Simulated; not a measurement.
# Os2Cr6, r2SCAN: a self-consistent calculation at fixed positions

Program: an electronic-structure code (development build), plane waves with its own PAW datasets. The cell is strained, with displaced atoms. It was generated, and needn't be a real material.

## Input

Lengths are in Å, energies in eV and positions fractional. Keys for the starting density, mixing and convergence are left out.

```yaml
crystal:
  lattice:
    - [4.780253, 0.000579, -0.045476]
    - [0.000579, 4.693367, -0.176477]
    - [-0.045476, -0.176477, 4.567048]
  atoms:
    - { symbol: Os, position: [0.004128, 0.004945, 0.012413] }
    - { symbol: Os, position: [0.484707, 0.48338, 0.493558] }
    - { symbol: Cr, position: [0.253073, 0.003556, 0.49345] }
    - { symbol: Cr, position: [0.472307, 0.759516, 0.987945] }
    - { symbol: Cr, position: [0.727976, 0.990897, 0.509809] }
    - { symbol: Cr, position: [0.496068, 0.241807, 0.981871] }
    - { symbol: Cr, position: [0.002167, 0.486347, 0.765946] }
    - { symbol: Cr, position: [0.019471, 0.480371, 0.224393] }
kpoints:
  mp_grid: { grid: [4, 4, 4], shift: [0.5, 0.5, 0.0] }
magnetization:
  spin_polarized: false
scf:
  occupations: { method: cold, width: 0.1736 }
  lower_state_search: "off"
hamiltonian:
  pseudopotentials: { kind: paw }
  xc: r2scan
basis:
  ecutwfc: 500
```

## Result

- Free energy: -43088.8540 eV per cell, -5386.1068 eV per atom (its zero depends on the PAW datasets)
- Energy extrapolated to zero smearing: -43088.8539 eV per cell
- Valence electrons: 116
- k-points at the start of the run: 32
- Spin: not polarised

Electrons near each atom are the smooth valence density's integral over a sphere (radii in Å: Os 1.40, Cr 1.40). The spheres may overlap, only waves up to 11 Å⁻¹ are summed, and the values aren't ionic charges.

| Atom | Electrons |
|---|---|
| Os 1 | 15.23 |
| Os 2 | 15.17 |
| Cr 3 | 13.96 |
| Cr 4 | 13.90 |
| Cr 5 | 13.80 |
| Cr 6 | 13.97 |
| Cr 7 | 13.97 |
| Cr 8 | 14.10 |

Long-wave Fourier components of the smooth valence density, as the integral over the cell of the density times exp(-iG·r), in electrons:

| h k l | d, Å | Re | Im |
|---|---|---|---|
| 1 0 0 | 4.780 | -1.72 | -5.59 |
| 0 1 0 | 4.683 | 1.48 | -3.74 |
| 0 0 1 | 4.557 | 2.92 | 1.07 |
| 0 1 -1 | 3.398 | -1.38 | 0.33 |
| 1 -1 0 | 3.346 | -3.05 | 3.14 |
| 1 1 0 | 3.344 | -2.20 | 0.55 |
| 1 0 -1 | 3.330 | 6.40 | 0.81 |
| 1 0 1 | 3.266 | 2.25 | -3.56 |
| 0 1 1 | 3.148 | -1.94 | -0.06 |
| 1 1 -1 | 2.788 | 0.81 | -0.93 |
| 1 -1 1 | 2.751 | -3.20 | -1.12 |
| 1 -1 -1 | 2.646 | -4.46 | 1.81 |
| 1 1 1 | 2.612 | -0.37 | -2.95 |
| 2 0 0 | 2.390 | 28.9 | 0.05 |

This state isn't known to be the ground state. Spin polarisation was switched off, and a magnetic state may lie much lower.
